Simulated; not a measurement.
# Nd4As2Zn10, r2SCAN: a self-consistent calculation at fixed positions

Program: an electronic-structure code (development build), plane waves with its own PAW datasets. The cell is disordered. It was generated, and needn't be a real material.

## Input

Lengths are in Å, energies in eV and positions fractional. Keys for the starting density, mixing and convergence are left out.

```yaml
crystal:
  lattice:
    - [6.884425, -0.409399, -0.282376]
    - [-0.870842, 7.256897, 0.320641]
    - [0.530867, 0.002564, 7.23263]
  atoms:
    - { symbol: Nd, position: [0.307586, 0.294285, 0.005953] }
    - { symbol: Nd, position: [0.377316, 0.831515, 0.040627] }
    - { symbol: Nd, position: [0.326068, 0.434125, 0.533534] }
    - { symbol: Nd, position: [0.804023, 0.452277, 0.858514] }
    - { symbol: As, position: [0.637932, 0.74695, 0.649635] }
    - { symbol: As, position: [0.175481, 0.790046, 0.60706] }
    - { symbol: Zn, position: [0.436089, 0.055345, 0.474823] }
    - { symbol: Zn, position: [0.83361, 0.22822, 0.46853] }
    - { symbol: Zn, position: [0.694242, 0.891768, 0.325549] }
    - { symbol: Zn, position: [0.069736, 0.937475, 0.313747] }
    - { symbol: Zn, position: [0.614146, 0.56179, 0.209328] }
    - { symbol: Zn, position: [0.860644, 0.5867, 0.463673] }
    - { symbol: Zn, position: [0.029427, 0.068922, 0.701207] }
    - { symbol: Zn, position: [0.649584, 0.065057, 0.755707] }
    - { symbol: Zn, position: [0.868454, 0.09201, 0.052373] }
    - { symbol: Zn, position: [0.05015, 0.530859, 0.185826] }
kpoints:
  mp_grid: { grid: [3, 3, 3], shift: [0.5, 0.5, 0.0] }
magnetization:
  spin_polarized: false
scf:
  occupations: { method: fermi_dirac }
  lower_state_search: standard
hamiltonian:
  pseudopotentials: { kind: paw }
  xc: r2scan
basis:
  ecutwfc: 500
```

## Result

- Free energy: -72356.9502 eV per cell, -4522.3094 eV per atom (its zero depends on the PAW datasets)
- Energy extrapolated to zero smearing: -72356.2083 eV per cell
- Valence electrons: 206
- k-points at the start of the run: 14
- Spin: not polarised

Electrons near each atom are the smooth valence density's integral over a sphere (radii in Å: Nd 1.40, As 1.40, Zn 1.40). The spheres may overlap, only waves up to 11 Å⁻¹ are summed, and the values aren't ionic charges.

| Atom | Electrons |
|---|---|
| Nd 1 | 11.52 |
| Nd 2 | 11.49 |
| Nd 3 | 11.50 |
| Nd 4 | 11.53 |
| As 5 | 14.21 |
| As 6 | 14.11 |
| Zn 7 | 11.25 |
| Zn 8 | 11.20 |
| Zn 9 | 11.44 |
| Zn 10 | 11.25 |
| Zn 11 | 11.32 |
| Zn 12 | 11.45 |
| Zn 13 | 11.22 |
| Zn 14 | 11.47 |
| Zn 15 | 11.17 |
| Zn 16 | 11.27 |

Long-wave Fourier components of the smooth valence density, as its integral over the cell times exp(-iG·r), in electrons:

| h k l | d, Å | Re | Im |
|---|---|---|---|
| 0 0 1 | 7.242 | -27.1 | -1.45 |
| 0 1 0 | 7.191 | 13.2 | 11.2 |
| 1 0 0 | 6.785 | 5.96 | 18.1 |
| 1 -1 0 | 5.451 | -2.12 | 7.31 |
| 0 1 1 | 5.213 | -0.47 | -5.53 |
| 1 0 1 | 5.051 | -3.96 | -11.1 |
| 0 1 -1 | 4.999 | -15.1 | -24.6 |
| 1 0 -1 | 4.857 | -1.03 | 1.14 |
| 1 1 0 | 4.542 | 0.55 | -9.70 |
| 1 -1 -1 | 4.356 | 3.42 | 15.4 |
| 1 -1 1 | 4.355 | -1.86 | 5.46 |
| 1 1 1 | 3.943 | 7.43 | 0.56 |
| 1 1 -1 | 3.760 | 1.75 | -10.4 |
| 0 0 2 | 3.621 | 9.33 | -18.8 |

This state isn't known to be the ground state.
